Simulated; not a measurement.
# Cs2Cd2Sb2F2, r2SCAN: a self-consistent calculation at fixed positions

Program: an electronic-structure code (development build), plane waves with its own PAW datasets. The cell is a known structure type with other elements put in, then strained and with its atoms displaced. It was generated, and needn't be a real material.

## Input

Lengths are in Å, energies in eV and positions fractional. Keys for the starting density, mixing and convergence are left out.

```yaml
crystal:
  lattice:
    - [4.855338, -0.022705, -0.070032]
    - [-0.022705, 4.689074, 0.070408]
    - [-0.148958, 0.149759, 10.420782]
  atoms:
    - { symbol: Cs, position: [0.261828, 0.254275, 0.368104] }
    - { symbol: Cs, position: [0.750754, 0.746929, 0.638338] }
    - { symbol: Cd, position: [0.228121, 0.754513, 0.000205] }
    - { symbol: Cd, position: [0.753024, 0.253473, 0.006725] }
    - { symbol: Sb, position: [0.253615, 0.231073, 0.812822] }
    - { symbol: Sb, position: [0.747342, 0.745396, 0.172266] }
    - { symbol: F, position: [0.241239, 0.721959, 0.493066] }
    - { symbol: F, position: [0.748185, 0.252564, 0.505127] }
kpoints:
  mp_grid: { grid: [4, 4, 2], shift: [0.5, 0.5, 0.5] }
magnetization:
  spin_polarized: false
scf:
  occupations: { method: fermi_dirac }
  lower_state_search: "off"
hamiltonian:
  pseudopotentials: { kind: paw }
  xc: r2scan
basis:
  ecutwfc: 500
```

## Result

- Free energy: -42529.2223 eV per cell, -5316.1528 eV per atom (its zero depends on the PAW datasets)
- Energy extrapolated to zero smearing: -42529.1350 eV per cell
- Valence electrons: 102
- k-points at the start of the run: 16
- Spin: not polarised

Electrons near each atom are the smooth valence density's integral over a sphere (radii in Å: Cs 1.40, Cd 1.40, Sb 1.40, F 0.96). The spheres may overlap, only waves up to 11 Å⁻¹ are summed, and the values aren't ionic charges.

| Atom | Electrons |
|---|---|
| Cs 1 | 6.71 |
| Cs 2 | 6.71 |
| Cd 3 | 18.64 |
| Cd 4 | 18.65 |
| Sb 5 | 12.93 |
| Sb 6 | 13.00 |
| F 7 | 6.70 |
| F 8 | 6.70 |

Long-wave Fourier components of the smooth valence density, as its integral over the cell times exp(-iG·r), in electrons:

| h k l | d, Å | Re | Im |
|---|---|---|---|
| 0 0 1 | 10.414 | 25.8 | -0.14 |
| 0 0 2 | 5.207 | 30.8 | -2.71 |
| 1 0 0 | 4.854 | 2.06 | 0.20 |
| 0 1 0 | 4.687 | -0.35 | -0.01 |
| 1 0 -1 | 4.448 | -10.5 | 1.06 |
| 1 0 1 | 4.352 | 15.1 | 1.44 |
| 0 1 1 | 4.322 | 14.2 | 2.86 |
| 0 1 -1 | 4.229 | -10.4 | -0.33 |
| 1 0 -2 | 3.602 | -23.0 | 1.58 |
| 0 1 2 | 3.535 | 19.5 | 2.05 |
| 1 0 2 | 3.501 | 28.1 | 0.90 |
| 0 0 3 | 3.471 | 4.81 | -5.19 |
| 0 1 -2 | 3.434 | -22.2 | 0.02 |
| 1 -1 0 | 3.387 | -13.8 | -3.65 |

This state isn't known to be the ground state.
